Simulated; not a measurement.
# Ag2SbKO4, PBE: a self-consistent calculation at fixed positions

Program: an electronic-structure code (development build), plane waves with its own PAW datasets. The cell is a known structure type with other elements put in, then strained and with its atoms displaced. It was generated, and needn't be a real material.

## Input

Lengths are in Å, energies in eV and positions fractional. Keys for the starting density, mixing and convergence are left out.

```yaml
crystal:
  lattice:
    - [-3.022491, 3.02079, 3.57368]
    - [2.896923, -3.155583, 3.58137]
    - [3.042128, 3.17522, -3.686045]
  atoms:
    - { symbol: Ag, position: [0.222469, 0.749926, 0.483696] }
    - { symbol: Ag, position: [0.77579, 0.259639, 0.528708] }
    - { symbol: Sb, position: [0.001963, 0.984906, 0.017697] }
    - { symbol: K, position: [0.541833, 0.530505, 0.001759] }
    - { symbol: O, position: [0.039842, 0.705246, 0.9967] }
    - { symbol: O, position: [0.302807, 0.284433, 0.338796] }
    - { symbol: O, position: [0.676157, 0.035175, 0.009254] }
    - { symbol: O, position: [0.980101, 0.987031, 0.668877] }
kpoints:
  mp_grid: { grid: [4, 4, 4], shift: [0.0, 0.0, 0.0] }
magnetization:
  spin_polarized: false
scf:
  occupations: { method: fermi_dirac }
  lower_state_search: "off"
hamiltonian:
  pseudopotentials: { kind: paw }
  xc: pbe
basis:
  ecutwfc: 420
```

## Result

- Free energy: -25466.0665 eV per cell, -3183.2583 eV per atom (its zero depends on the PAW datasets)
- Energy extrapolated to zero smearing: -25466.0610 eV per cell
- Valence electrons: 86
- k-points at the start of the run: 36
- Spin: not polarised

Electrons near each atom are the smooth valence density's integral over a sphere (radii in Å: Ag 1.40, Sb 1.40, K 1.40, O 0.95). The spheres may overlap, only waves up to 11 Å⁻¹ are summed, and the values aren't ionic charges.

| Atom | Electrons |
|---|---|
| Ag 1 | 17.88 |
| Ag 2 | 17.94 |
| Sb 3 | 15.74 |
| K 4 | 7.86 |
| O 5 | 6.05 |
| O 6 | 5.88 |
| O 7 | 5.67 |
| O 8 | 5.64 |

Long-wave Fourier components of the smooth valence density, as its integral over the cell times exp(-iG·r), in electrons:

| h k l | d, Å | Re | Im |
|---|---|---|---|
| 0 1 -1 | 4.768 | 7.90 | 4.77 |
| 1 0 -1 | 4.647 | 9.71 | 2.21 |
| 1 0 0 | 4.598 | 16.5 | 0.70 |
| 0 1 0 | 4.490 | 11.6 | 1.47 |
| 0 0 1 | 4.297 | -7.79 | -0.17 |
| 1 -1 0 | 4.274 | -8.47 | -3.53 |
| 1 1 -1 | 3.574 | -16.2 | -1.03 |
| 1 -1 1 | 3.096 | 28.5 | -2.45 |
| 1 -1 -1 | 2.968 | 29.5 | 1.14 |
| 1 1 -2 | 2.819 | 35.5 | 15.7 |
| 0 2 -1 | 2.742 | 35.0 | -11.8 |
| 2 0 -1 | 2.741 | 35.2 | -14.4 |
| 1 1 0 | 2.682 | 34.0 | 9.43 |
| 0 1 -2 | 2.611 | 6.21 | 12.9 |

This state isn't known to be the ground state.
